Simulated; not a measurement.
# BiKY2C2H4Cl2F2, r2SCAN: a self-consistent calculation at fixed positions

Program: an electronic-structure code (development build), plane waves with its own PAW datasets. The cell is a stack of two films. It was generated, and needn't be a real material.

## Input

Lengths are in Å, energies in eV and positions fractional. Keys for the starting density, mixing and convergence are left out.

```yaml
crystal:
  lattice:
    - [4.752166, 0.178371, -0.02698]
    - [-1.902225, 6.956145, 0.081424]
    - [-0.047916, 0.080571, 8.558641]
  atoms:
    - { symbol: Bi, position: [0.879891, 0.150946, 0.173026] }
    - { symbol: K, position: [0.592155, 0.619255, 0.392308] }
    - { symbol: "Y", position: [0.486934, 0.387491, 0.055315] }
    - { symbol: "Y", position: [0.25286, 0.926766, 0.291784] }
    - { symbol: C, position: [0.078549, 0.063486, 0.807082] }
    - { symbol: C, position: [0.36988, 0.681628, 0.562349] }
    - { symbol: H, position: [0.997326, 0.017972, 0.688423] }
    - { symbol: H, position: [0.421468, 0.721269, 0.937987] }
    - { symbol: H, position: [0.287788, 0.146886, 0.827185] }
    - { symbol: H, position: [0.112661, 0.604198, 0.582745] }
    - { symbol: Cl, position: [0.877662, 0.238921, 0.87853] }
    - { symbol: Cl, position: [0.543943, 0.500877, 0.629401] }
    - { symbol: F, position: [0.969008, 0.892454, 0.900924] }
    - { symbol: F, position: [0.449871, 0.861976, 0.654589] }
kpoints:
  mp_grid: { grid: [4, 3, 2], shift: [0.5, 0.0, 0.0] }
magnetization:
  spin_polarized: false
scf:
  occupations: { method: gaussian, width: 0.0182 }
  lower_state_search: "off"
hamiltonian:
  pseudopotentials: { kind: paw }
  xc: r2scan
basis:
  ecutwfc: 500
```

## Result

- Free energy: -26016.3642 eV per cell, -1858.3117 eV per atom (its zero depends on the PAW datasets)
- Energy extrapolated to zero smearing: -26016.3633 eV per cell
- Valence electrons: 86
- k-points at the start of the run: 12
- Spin: not polarised

Electrons near each atom are the smooth valence density's integral over a sphere (radii in Å: Bi 1.40, K 1.40, Y 1.40, C 1.06, H 0.66, Cl 1.28, F 0.96). The spheres may overlap, only waves up to 11 Å⁻¹ are summed, and the values aren't ionic charges.

| Atom | Electrons |
|---|---|
| Bi 1 | 13.11 |
| K 2 | 8.62 |
| Y 3 | 8.78 |
| Y 4 | 8.80 |
| C 5 | 4.41 |
| C 6 | 4.19 |
| H 7 | 0.84 |
| H 8 | 0.54 |
| H 9 | 0.93 |
| H 10 | 0.74 |
| Cl 11 | 6.45 |
| Cl 12 | 6.52 |
| F 13 | 6.75 |
| F 14 | 6.73 |

Long-wave Fourier components of the smooth valence density, as its integral over the cell times exp(-iG·r), in electrons:

| h k l | d, Å | Re | Im |
|---|---|---|---|
| 0 0 1 | 8.557 | 6.66 | -4.06 |
| 0 1 0 | 7.022 | 9.34 | -1.38 |
| 0 1 1 | 5.482 | 1.54 | -23.2 |
| 0 1 -1 | 5.376 | 14.8 | -18.4 |
| 1 0 0 | 4.631 | -5.29 | 2.09 |
| 1 -1 0 | 4.346 | 11.2 | 7.30 |
| 0 0 2 | 4.279 | -5.87 | -3.59 |
| 1 0 -1 | 4.083 | 13.7 | 7.60 |
| 1 0 1 | 4.062 | 18.5 | 5.34 |
| 1 -1 -1 | 3.904 | 5.54 | -2.33 |
| 1 -1 1 | 3.847 | 3.99 | 0.10 |
| 0 1 2 | 3.686 | -23.5 | 8.13 |
| 0 1 -2 | 3.622 | -9.28 | -2.12 |
| 1 1 0 | 3.516 | 30.4 | -16.5 |

This state isn't known to be the ground state.
